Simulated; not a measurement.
# Os2P4, PBE with spin-orbit coupling: a self-consistent calculation at fixed positions

Program: an electronic-structure code (development build), plane waves with its own PAW datasets. The cell is strained, with displaced atoms. It was generated, and needn't be a real material.

## Input

Lengths are in Å, energies in eV and positions fractional. Keys for the starting density, mixing and convergence are left out.

```yaml
crystal:
  lattice:
    - [5.126454, -0.011778, -0.019767]
    - [-0.013606, 5.857947, 0.024182]
    - [-0.011291, 0.011956, 2.883618]
  atoms:
    - { symbol: Os, position: [0.998694, 0.000599, 0.008827], spin: 2, spin_axis: [-0.00392, 0.00415, 0.99998] }
    - { symbol: Os, position: [0.490526, 0.509723, 0.502651], spin: 2, spin_axis: [-0.00392, 0.00415, 0.99998] }
    - { symbol: P, position: [0.152346, 0.381362, 0.972501] }
    - { symbol: P, position: [0.839776, 0.627612, 0.990606] }
    - { symbol: P, position: [0.649798, 0.113293, 0.492616] }
    - { symbol: P, position: [0.334563, 0.884971, 0.489178] }
kpoints:
  mp_grid: { grid: [4, 3, 6], shift: [0.5, 0.5, 0.5] }
magnetization:
  noncollinear: true
  spin_orbit: true
scf:
  occupations: { method: fermi_dirac, width: 0.0371 }
hamiltonian:
  pseudopotentials: { kind: paw_fr }
  xc: pbe
basis:
  ecutwfc: 420
```

## Result

- Free energy: -25853.1528 eV per cell, -4308.8588 eV per atom (its zero depends on the PAW datasets)
- Energy extrapolated to zero smearing: -25853.1528 eV per cell
- Valence electrons: 52
- k-points at the start of the run: 72
- Spin: spinor wavefunctions, with every site's spin moment under 0.01 μB

Electrons near each atom are the smooth valence density's integral over a sphere (radii in Å: Os 1.40, P 1.39). The spheres may overlap, only waves up to 11 Å⁻¹ are summed, and the values aren't ionic charges.

| Atom | Electrons |
|---|---|
| Os 1 | 15.40 |
| Os 2 | 15.30 |
| P 3 | 5.15 |
| P 4 | 5.14 |
| P 5 | 5.10 |
| P 6 | 5.30 |

Long-wave Fourier components of the smooth valence density, as the integral over the cell of the density times exp(-iG·r), in electrons:

| h k l | d, Å | Re | Im |
|---|---|---|---|
| 0 1 0 | 5.858 | 0.30 | 0.97 |
| 1 0 0 | 5.126 | 0.07 | -0.77 |
| 1 -1 0 | 3.866 | 18.2 | 1.31 |
| 1 1 0 | 3.849 | 18.0 | 0.09 |
| 0 2 0 | 2.929 | 18.0 | -1.13 |
| 0 0 1 | 2.884 | -0.03 | -0.16 |
| 0 1 1 | 2.595 | 11.9 | -1.34 |
| 0 1 -1 | 2.579 | 11.7 | 0.43 |
| 2 0 0 | 2.563 | 13.2 | 0.89 |
| 1 -2 0 | 2.548 | -3.59 | -1.47 |
| 1 2 0 | 2.538 | 3.44 | 0.51 |
| 1 0 -1 | 2.522 | 17.3 | 0.96 |
| 1 0 1 | 2.505 | 17.3 | 0.26 |
| 2 -1 0 | 2.352 | 2.23 | -0.91 |

This state isn't known to be the ground state.
